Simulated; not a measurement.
# F8H2K4, r2SCAN: a self-consistent calculation at fixed positions

Program: an electronic-structure code (development build), plane waves with its own PAW datasets. The cell is a known structure type with other elements put in, at an estimated volume, with no exact symmetry. It was generated, and needn't be a real material.

## Input

Lengths are in Å, energies in eV and positions fractional. Keys for the starting density, mixing and convergence are left out.

```yaml
crystal:
  lattice:
    - [0.00909637, 6.09960094, -0.05848259]
    - [6.24383912, -3.04056959, -0.03426556]
    - [3.40753994, 0.07004449, -7.11931266]
  atoms:
    - { symbol: F, position: [0.29477, 0.64619, 0.619282] }
    - { symbol: F, position: [0.649932, 0.355726, 0.35937] }
    - { symbol: H, position: [0.171655, 0.339447, 0.770157] }
    - { symbol: H, position: [0.822193, 0.620521, 0.216346] }
    - { symbol: F, position: [0.114159, 0.16555, 0.639829] }
    - { symbol: F, position: [0.901814, 0.814741, 0.370253] }
    - { symbol: F, position: [0.407416, 0.30932, 0.901326] }
    - { symbol: F, position: [0.127665, 0.750757, 0.049468] }
    - { symbol: F, position: [0.654851, 0.691257, 0.114157] }
    - { symbol: F, position: [0.889006, 0.239595, 0.977919] }
    - { symbol: K, position: [0.805818, 0.680599, 0.726157] }
    - { symbol: K, position: [0.162121, 0.303147, 0.261316] }
    - { symbol: K, position: [0.544462, 0.020077, 0.783317] }
    - { symbol: K, position: [0.461426, 0.972897, 0.250238] }
kpoints:
  mp_grid: { grid: [4, 3, 3], shift: [0.5, 0.0, 0.0] }
magnetization:
  spin_polarized: false
scf:
  occupations: { method: fermi_dirac, width: 0.0288 }
  lower_state_search: "off"
hamiltonian:
  pseudopotentials: { kind: paw }
  xc: r2scan
basis:
  ecutwfc: 500
```

## Result

- Free energy: -12679.6672 eV per cell, -905.6905 eV per atom (its zero depends on the PAW datasets)
- Energy extrapolated to zero smearing: -12679.6078 eV per cell
- Valence electrons: 94
- k-points at the start of the run: 18
- Spin: not polarised

Electrons near each atom are the smooth valence density's integral over a sphere (radii in Å: F 0.96, H 0.66, K 1.40). The spheres may overlap, only waves up to 11 Å⁻¹ are summed, and the values aren't ionic charges.

| Atom | Electrons |
|---|---|
| F 1 | 6.57 |
| F 2 | 6.59 |
| H 3 | 0.27 |
| H 4 | 0.36 |
| F 5 | 6.58 |
| F 6 | 6.57 |
| F 7 | 6.58 |
| F 8 | 6.57 |
| F 9 | 6.58 |
| F 10 | 6.55 |
| K 11 | 7.82 |
| K 12 | 7.79 |
| K 13 | 7.79 |
| K 14 | 7.80 |

Long-wave Fourier components of the smooth valence density, as its integral over the cell times exp(-iG·r), in electrons:

| h k l | d, Å | Re | Im |
|---|---|---|---|
| 0 0 1 | 7.083 | 5.77 | -2.21 |
| 0 1 1 | 5.820 | 1.99 | -1.76 |
| 0 1 0 | 5.609 | 1.47 | 0.36 |
| 1 -1 0 | 5.370 | 5.39 | -3.07 |
| 1 0 0 | 5.346 | -1.79 | 0.61 |
| 1 0 1 | 4.825 | 0.67 | 1.29 |
| 1 -1 -1 | 4.747 | -1.33 | 0.46 |
| 1 -1 1 | 3.927 | -8.99 | 0.55 |
| 1 0 -1 | 3.866 | -6.45 | 2.74 |
| 0 1 2 | 3.860 | 10.6 | 2.71 |
| 0 1 -1 | 3.678 | -2.17 | -2.75 |
| 0 0 2 | 3.542 | -11.9 | -0.71 |
| 1 1 1 | 3.437 | -4.64 | -0.35 |
| 1 -2 -1 | 3.421 | -8.54 | -3.01 |

This state isn't known to be the ground state.
